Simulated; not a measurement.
# La2Fe2O6, PBE: a self-consistent calculation at fixed positions

Program: an electronic-structure code (development build), plane waves with its own PAW datasets. The cell is disordered. It was generated, and needn't be a real material.

## Input

Lengths are in Å, energies in eV and positions fractional. Keys for the starting density, mixing and convergence are left out.

```yaml
crystal:
  lattice:
    - [5.252608, 0.528959, -0.184772]
    - [-0.300642, 5.339987, 1.042929]
    - [-0.792844, 0.894872, 4.866909]
  atoms:
    - { symbol: La, position: [0.233424, 0.384914, 0.554004] }
    - { symbol: La, position: [0.669251, 0.255095, 0.225592] }
    - { symbol: Fe, position: [0.351752, 0.783344, 0.801939] }
    - { symbol: Fe, position: [0.243034, 0.940205, 0.177713] }
    - { symbol: O, position: [0.63792, 0.854956, 0.089359] }
    - { symbol: O, position: [0.660322, 0.558703, 0.69619] }
    - { symbol: O, position: [0.867445, 0.028052, 0.94518] }
    - { symbol: O, position: [0.948239, 0.393172, 0.876802] }
    - { symbol: O, position: [0.730204, 0.829287, 0.763158] }
    - { symbol: O, position: [0.98883, 0.980738, 0.684307] }
kpoints:
  mp_grid: { grid: [4, 4, 4], shift: [0.5, 0.5, 0.5] }
magnetization:
  spin_polarized: false
scf:
  occupations: { method: fermi_dirac }
  lower_state_search: "off"
hamiltonian:
  pseudopotentials: { kind: paw }
  xc: pbe
basis:
  ecutwfc: 420
```

## Result

- Free energy: -24848.0340 eV per cell, -2484.8034 eV per atom (its zero depends on the PAW datasets)
- Energy extrapolated to zero smearing: -24847.8850 eV per cell
- Valence electrons: 90
- k-points at the start of the run: 32
- Spin: not polarised

Electrons near each atom are the smooth valence density's integral over a sphere (radii in Å: La 1.40, Fe 1.40, O 0.95). The spheres may overlap, only waves up to 11 Å⁻¹ are summed, and the values aren't ionic charges.

| Atom | Electrons |
|---|---|
| La 1 | 8.35 |
| La 2 | 8.34 |
| Fe 3 | 15.85 |
| Fe 4 | 15.56 |
| O 5 | 5.56 |
| O 6 | 5.55 |
| O 7 | 5.60 |
| O 8 | 5.55 |
| O 9 | 5.57 |
| O 10 | 5.63 |

Long-wave Fourier components of the smooth valence density, as its integral over the cell times exp(-iG·r), in electrons:

| h k l | d, Å | Re | Im |
|---|---|---|---|
| 1 0 0 | 5.171 | -3.59 | -6.45 |
| 0 1 0 | 5.033 | 17.4 | 13.9 |
| 0 0 1 | 4.561 | 14.7 | 13.7 |
| 0 1 1 | 4.293 | 0.06 | -1.27 |
| 1 0 -1 | 3.824 | 3.75 | 0.95 |
| 1 1 0 | 3.823 | 12.0 | -18.5 |
| 1 -1 -1 | 3.470 | 7.32 | -4.70 |
| 1 -1 0 | 3.423 | -5.35 | 4.88 |
| 1 1 1 | 3.158 | 6.57 | -8.27 |
| 1 0 1 | 3.123 | -5.22 | 4.49 |
| 0 1 -1 | 2.877 | 22.2 | 15.0 |
| 1 1 -1 | 2.745 | 0.05 | -9.36 |
| 0 2 1 | 2.678 | -0.42 | 1.11 |
| 2 0 0 | 2.585 | -17.4 | 4.36 |

This state isn't known to be the ground state.
